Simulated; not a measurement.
# S2K2H2, r2SCAN: a self-consistent calculation at fixed positions

Program: an electronic-structure code (development build), plane waves with its own PAW datasets. The cell is a crystal's, with a point defect. It was generated, and needn't be a real material.

## Input

Lengths are in Å, energies in eV and positions fractional. Keys for the starting density, mixing and convergence are left out.

```yaml
crystal:
  lattice:
    - [-7.083552, -0.00826, -0.159033]
    - [0.067455, -3.359295, 3.364827]
    - [0.074993, 3.274127, 3.278058]
  atoms:
    - { symbol: S, position: [0.496113, 0.528278, 0.521447] }
    - { symbol: K, position: [0.025908, 0.529033, 0.489687] }
    - { symbol: S, position: [0.23884, 0.509407, 0.001088] }
    - { symbol: K, position: [0.754546, 0.986247, 0.48728] }
    - { symbol: H, position: [0.749909, 0.982633, 0.131098] }
    - { symbol: H, position: [0.265, 0.1231, 0.009487] }
kpoints:
  mp_grid: { grid: [3, 4, 4], shift: [0.5, 0.0, 0.5] }
magnetization:
  spin_polarized: false
scf:
  occupations: { method: fermi_dirac }
  lower_state_search: "off"
hamiltonian:
  pseudopotentials: { kind: paw }
  xc: r2scan
basis:
  ecutwfc: 500
```

## Result

- Free energy: -4924.3701 eV per cell, -820.7284 eV per atom (its zero depends on the PAW datasets)
- Energy extrapolated to zero smearing: -4924.2722 eV per cell
- Valence electrons: 32
- k-points at the start of the run: 24
- Spin: not polarised

Electrons near each atom are the smooth valence density's integral over a sphere (radii in Å: S 1.32, K 1.40, H 0.66). The spheres may overlap, only waves up to 11 Å⁻¹ are summed, and the values aren't ionic charges.

| Atom | Electrons |
|---|---|
| S 1 | 5.00 |
| K 2 | 7.90 |
| S 3 | 5.06 |
| K 4 | 8.08 |
| H 5 | 0.64 |
| H 6 | 0.46 |

Long-wave Fourier components of the smooth valence density, as the integral over the cell of the density times exp(-iG·r), in electrons:

| h k l | d, Å | Re | Im |
|---|---|---|---|
| 1 0 0 | 7.079 | 2.73 | 1.41 |
| 0 1 0 | 4.753 | -7.09 | 2.39 |
| 0 0 1 | 4.631 | -11.9 | -1.11 |
| 1 -1 0 | 4.000 | -1.76 | 11.1 |
| 1 0 -1 | 3.935 | -3.08 | -7.75 |
| 1 1 0 | 3.894 | -3.29 | 11.9 |
| 1 0 1 | 3.818 | -1.14 | -9.39 |
| 2 0 0 | 3.539 | -1.79 | -1.69 |
| 0 1 1 | 3.318 | 1.02 | -3.29 |
| 0 1 -1 | 3.316 | 0.86 | -1.19 |
| 1 -1 -1 | 3.057 | 1.24 | -3.21 |
| 1 1 -1 | 3.006 | 0.86 | -4.27 |
| 1 -1 1 | 2.999 | 2.92 | -2.16 |
| 1 1 1 | 2.955 | 3.02 | -2.83 |

This state isn't known to be the ground state.
